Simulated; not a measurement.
# Hg2Sn2V2O8, PBE: a self-consistent calculation at fixed positions

Program: an electronic-structure code (development build), plane waves with its own PAW datasets. The cell is a known structure type with other elements put in, then strained and with its atoms displaced. It was generated, and needn't be a real material.

## Input

Lengths are in Å, energies in eV and positions fractional. Keys for the starting density, mixing and convergence are left out.

```yaml
crystal:
  lattice:
    - [0.080741, 5.737288, -0.071608]
    - [5.280633, -2.796634, 0.022588]
    - [0.625085, 0.099413, -7.536599]
  atoms:
    - { symbol: Hg, position: [0.003909, 0.006097, 0.521826] }
    - { symbol: Hg, position: [0.019456, 0.018646, 0.992447] }
    - { symbol: Sn, position: [0.654659, 0.28294, 0.251331] }
    - { symbol: Sn, position: [0.367542, 0.736816, 0.745474] }
    - { symbol: V, position: [0.699636, 0.376567, 0.768686] }
    - { symbol: V, position: [0.288306, 0.613692, 0.256132] }
    - { symbol: O, position: [0.344537, 0.279133, 0.771337] }
    - { symbol: O, position: [0.061889, 0.730542, 0.226962] }
    - { symbol: O, position: [0.92659, 0.738231, 0.733307] }
    - { symbol: O, position: [0.187211, 0.282085, 0.271654] }
    - { symbol: O, position: [0.483897, 0.759497, 0.437235] }
    - { symbol: O, position: [0.750342, 0.239545, 0.510964] }
    - { symbol: O, position: [0.774158, 0.244976, 0.958595] }
    - { symbol: O, position: [0.535861, 0.754959, 0.045836] }
kpoints:
  mp_grid: { grid: [4, 4, 3], shift: [0.0, 0.0, 0.0] }
magnetization:
  spin_polarized: false
scf:
  occupations: { method: fermi_dirac, width: 0.1294 }
  lower_state_search: "off"
hamiltonian:
  pseudopotentials: { kind: paw }
  xc: pbe
basis:
  ecutwfc: 420
```

## Result

- Free energy: -50036.4837 eV per cell, -3574.0346 eV per atom (its zero depends on the PAW datasets)
- Energy extrapolated to zero smearing: -50036.3337 eV per cell
- Valence electrons: 142
- k-points at the start of the run: 26
- Spin: not polarised

Electrons near each atom are the smooth valence density's integral over a sphere (radii in Å: Hg 1.40, Sn 1.40, V 1.40, O 0.95). The spheres may overlap, only waves up to 11 Å⁻¹ are summed, and the values aren't ionic charges.

| Atom | Electrons |
|---|---|
| Hg 1 | 18.50 |
| Hg 2 | 18.40 |
| Sn 3 | 12.03 |
| Sn 4 | 11.89 |
| V 5 | 12.98 |
| V 6 | 13.63 |
| O 7 | 5.55 |
| O 8 | 5.61 |
| O 9 | 5.60 |
| O 10 | 5.61 |
| O 11 | 5.59 |
| O 12 | 5.55 |
| O 13 | 5.64 |
| O 14 | 5.51 |

Long-wave Fourier components of the smooth valence density, as its integral over the cell times exp(-iG·r), in electrons:

| h k l | d, Å | Re | Im |
|---|---|---|---|
| 0 0 1 | 7.533 | 0.88 | 1.29 |
| 0 1 0 | 5.300 | 12.4 | -2.71 |
| 1 0 0 | 5.098 | 12.5 | 0.62 |
| 1 -1 0 | 4.991 | 6.75 | 3.33 |
| 0 1 1 | 4.519 | -2.23 | 3.02 |
| 1 0 1 | 4.350 | -9.16 | 0.68 |
| 1 -1 -1 | 4.197 | -9.70 | -8.31 |
| 0 1 -1 | 4.172 | 0.39 | -6.63 |
| 1 -1 1 | 4.126 | 12.9 | 4.43 |
| 1 0 -1 | 4.105 | 9.40 | 1.33 |
| 0 0 2 | 3.767 | -11.0 | 2.76 |
| 0 1 2 | 3.201 | 50.9 | -7.85 |
| 1 0 2 | 3.124 | 26.0 | 8.69 |
| 1 1 0 | 3.043 | 52.3 | -3.30 |

This state isn't known to be the ground state.
